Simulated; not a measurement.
# Be2K2F8PbSe, a composed functional: a self-consistent calculation at fixed positions

Program: an electronic-structure code (development build), plane waves with its own PAW datasets. The cell is a crystal's, with a point defect. It was generated, and needn't be a real material.

## Input

Lengths are in Å, energies in eV and positions fractional. Keys for the starting density, mixing and convergence are left out.

```yaml
crystal:
  lattice:
    - [5.424431, -0.026791, -0.02243]
    - [-2.735417, 4.768435, 0.039844]
    - [-2.748046, 1.639816, 7.049743]
  atoms:
    - { symbol: Be, position: [0.442223, 0.607331, 0.231328] }
    - { symbol: Be, position: [0.601282, 0.401958, 0.792367] }
    - { symbol: K, position: [0.177596, 0.790627, 0.601118] }
    - { symbol: K, position: [0.802132, 0.197604, 0.367726] }
    - { symbol: F, position: [0.294856, 0.665531, 0.993846] }
    - { symbol: F, position: [0.691865, 0.35971, 0.010631] }
    - { symbol: Pb, position: [0.043587, 0.041771, 0.990959] }
    - { symbol: F, position: [0.291322, 0.728115, 0.271275] }
    - { symbol: F, position: [0.317286, 0.28942, 0.307763] }
    - { symbol: F, position: [0.758268, 0.715802, 0.312015] }
    - { symbol: F, position: [0.709242, 0.296654, 0.709791] }
    - { symbol: F, position: [0.27512, 0.272233, 0.688976] }
    - { symbol: F, position: [0.712851, 0.733465, 0.687412] }
    - { symbol: Se, position: [0.456277, 0.420012, 0.060078] }
kpoints:
  mp_grid: { grid: [4, 4, 3], shift: [0.0, 0.5, 0.5] }
magnetization:
  spin_polarized: false
scf:
  occupations: { method: fermi_dirac }
  lower_state_search: "off"
hamiltonian:
  pseudopotentials: { kind: paw }
  xc: { exchange: { rpbe: 0.15, pbe: 0.85 }, correlation: lda }
basis:
  ecutwfc: 420
```

## Result

- Free energy: -27370.8034 eV per cell, -1955.0574 eV per atom (its zero depends on the PAW datasets)
- Energy extrapolated to zero smearing: -27370.7895 eV per cell
- Valence electrons: 108
- k-points at the start of the run: 24
- Spin: not polarised

Electrons near each atom are the smooth valence density's integral over a sphere (radii in Å: Be 1.31, K 1.40, F 0.96, Pb 1.40, Se 1.40). The spheres may overlap, only waves up to 11 Å⁻¹ are summed, and the values aren't ionic charges.

| Atom | Electrons |
|---|---|
| Be 1 | 7.18 |
| Be 2 | 6.71 |
| K 3 | 7.86 |
| K 4 | 7.91 |
| F 5 | 6.86 |
| F 6 | 6.98 |
| Pb 7 | 12.20 |
| F 8 | 6.84 |
| F 9 | 6.87 |
| F 10 | 6.84 |
| F 11 | 6.84 |
| F 12 | 6.79 |
| F 13 | 6.78 |
| Se 14 | 17.15 |

Long-wave Fourier components of the smooth valence density, as its integral over the cell times exp(-iG·r), in electrons:

| h k l | d, Å | Re | Im |
|---|---|---|---|
| 0 0 1 | 7.028 | 15.3 | -6.19 |
| 1 -1 -1 | 4.629 | 7.42 | 0.78 |
| 0 1 0 | 4.626 | -14.0 | -7.80 |
| 1 0 0 | 4.579 | -11.7 | -5.42 |
| 0 1 1 | 4.354 | -6.75 | -3.64 |
| 1 -1 0 | 4.296 | 19.8 | -7.15 |
| 1 0 -1 | 4.288 | -2.91 | -12.0 |
| 1 -1 -2 | 3.544 | 11.3 | 4.33 |
| 0 0 2 | 3.514 | 0.57 | -8.60 |
| 0 1 -1 | 3.510 | -10.9 | -11.6 |
| 1 0 1 | 3.503 | -12.1 | -0.99 |
| 0 1 2 | 3.174 | 1.68 | 4.03 |
| 1 0 -2 | 3.138 | 10.2 | -14.3 |
| 1 -1 1 | 3.128 | 17.1 | -3.77 |

This state isn't known to be the ground state.
